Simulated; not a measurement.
# Ge8N8O4KCl, r2SCAN: a self-consistent calculation at fixed positions

Program: an electronic-structure code (development build), plane waves with its own PAW datasets. The cell is a stack of two films. It was generated, and needn't be a real material.

## Input

Lengths are in Å, energies in eV and positions fractional. Keys for the starting density, mixing and convergence are left out.

```yaml
crystal:
  lattice:
    - [4.993478, -0.016019, 0.047717]
    - [-0.015441, 4.844514, 0.007388]
    - [0.134467, 0.021599, 14.196532]
  atoms:
    - { symbol: Ge, position: [0.684055, 0.925401, 0.061568] }
    - { symbol: Ge, position: [0.136079, 0.961794, 0.456425] }
    - { symbol: Ge, position: [0.809602, 0.446624, 0.192554] }
    - { symbol: Ge, position: [0.264988, 0.441866, 0.602168] }
    - { symbol: Ge, position: [0.662164, 0.949886, 0.323219] }
    - { symbol: Ge, position: [0.140262, 0.945439, 0.714034] }
    - { symbol: Ge, position: [0.295737, 0.428972, 0.328721] }
    - { symbol: Ge, position: [0.749263, 0.431805, 0.730912] }
    - { symbol: "N", position: [0.743395, 0.605876, 0.066122] }
    - { symbol: "N", position: [0.210526, 0.597756, 0.466069] }
    - { symbol: "N", position: [0.787929, 0.087461, 0.19162] }
    - { symbol: "N", position: [0.227164, 0.09567, 0.591715] }
    - { symbol: "N", position: [0.626767, 0.604059, 0.307906] }
    - { symbol: "N", position: [0.097269, 0.615856, 0.69254] }
    - { symbol: "N", position: [0.357946, 0.089762, 0.354061] }
    - { symbol: "N", position: [0.780536, 0.065064, 0.734054] }
    - { symbol: O, position: [0.391251, 0.117793, 0.048835] }
    - { symbol: O, position: [0.860172, 0.087067, 0.437587] }
    - { symbol: O, position: [0.144001, 0.588115, 0.220498] }
    - { symbol: O, position: [0.590849, 0.579012, 0.620715] }
    - { symbol: K, position: [0.506183, 0.117982, 0.896177] }
    - { symbol: Cl, position: [0.001496, 0.634242, 0.898142] }
kpoints:
  mp_grid: { grid: [4, 4, 2], shift: [0.5, 0.0, 0.0] }
magnetization:
  spin_polarized: false
scf:
  occupations: { method: fermi_dirac }
  lower_state_search: "off"
hamiltonian:
  pseudopotentials: { kind: paw }
  xc: r2scan
basis:
  ecutwfc: 500
```

## Result

- Free energy: -42390.0752 eV per cell, -1926.8216 eV per atom (its zero depends on the PAW datasets)
- Energy extrapolated to zero smearing: -42389.9594 eV per cell
- Valence electrons: 192
- k-points at the start of the run: 16
- Spin: not polarised

Electrons near each atom are the smooth valence density's integral over a sphere (radii in Å: Ge 1.40, N 1.02, O 0.95, K 1.40, Cl 1.28). The spheres may overlap, only waves up to 11 Å⁻¹ are summed, and the values aren't ionic charges.

| Atom | Electrons |
|---|---|
| Ge 1 | 14.39 |
| Ge 2 | 14.97 |
| Ge 3 | 13.98 |
| Ge 4 | 14.66 |
| Ge 5 | 14.26 |
| Ge 6 | 14.10 |
| Ge 7 | 14.00 |
| Ge 8 | 13.50 |
| N 9 | 5.06 |
| N 10 | 4.88 |
| N 11 | 4.95 |
| N 12 | 5.10 |
| N 13 | 5.17 |
| N 14 | 5.34 |
| N 15 | 5.35 |
| N 16 | 4.85 |
| O 17 | 5.62 |
| O 18 | 5.93 |
| O 19 | 5.66 |
| O 20 | 5.69 |
| K 21 | 8.01 |
| Cl 22 | 6.14 |

Long-wave Fourier components of the smooth valence density, as the integral over the cell of the density times exp(-iG·r), in electrons:

| h k l | d, Å | Re | Im |
|---|---|---|---|
| 0 0 1 | 14.194 | -24.2 | -11.3 |
| 0 0 2 | 7.097 | -23.8 | -9.87 |
| 1 0 0 | 4.993 | 1.78 | 3.71 |
| 0 1 0 | 4.844 | 2.83 | -1.93 |
| 1 0 1 | 4.738 | 3.50 | 49.0 |
| 0 0 3 | 4.731 | 29.8 | -15.1 |
| 1 0 -1 | 4.682 | -25.3 | 25.5 |
| 0 1 1 | 4.589 | 5.23 | 0.34 |
| 0 1 -1 | 4.580 | 2.84 | 5.25 |
| 1 0 2 | 4.121 | 2.10 | -24.5 |
| 1 0 -2 | 4.047 | -14.2 | -12.3 |
| 0 1 2 | 4.007 | 25.1 | 23.8 |
| 0 1 -2 | 3.995 | 23.0 | -14.9 |
| 0 0 4 | 3.549 | -0.66 | 4.85 |

This state isn't known to be the ground state.
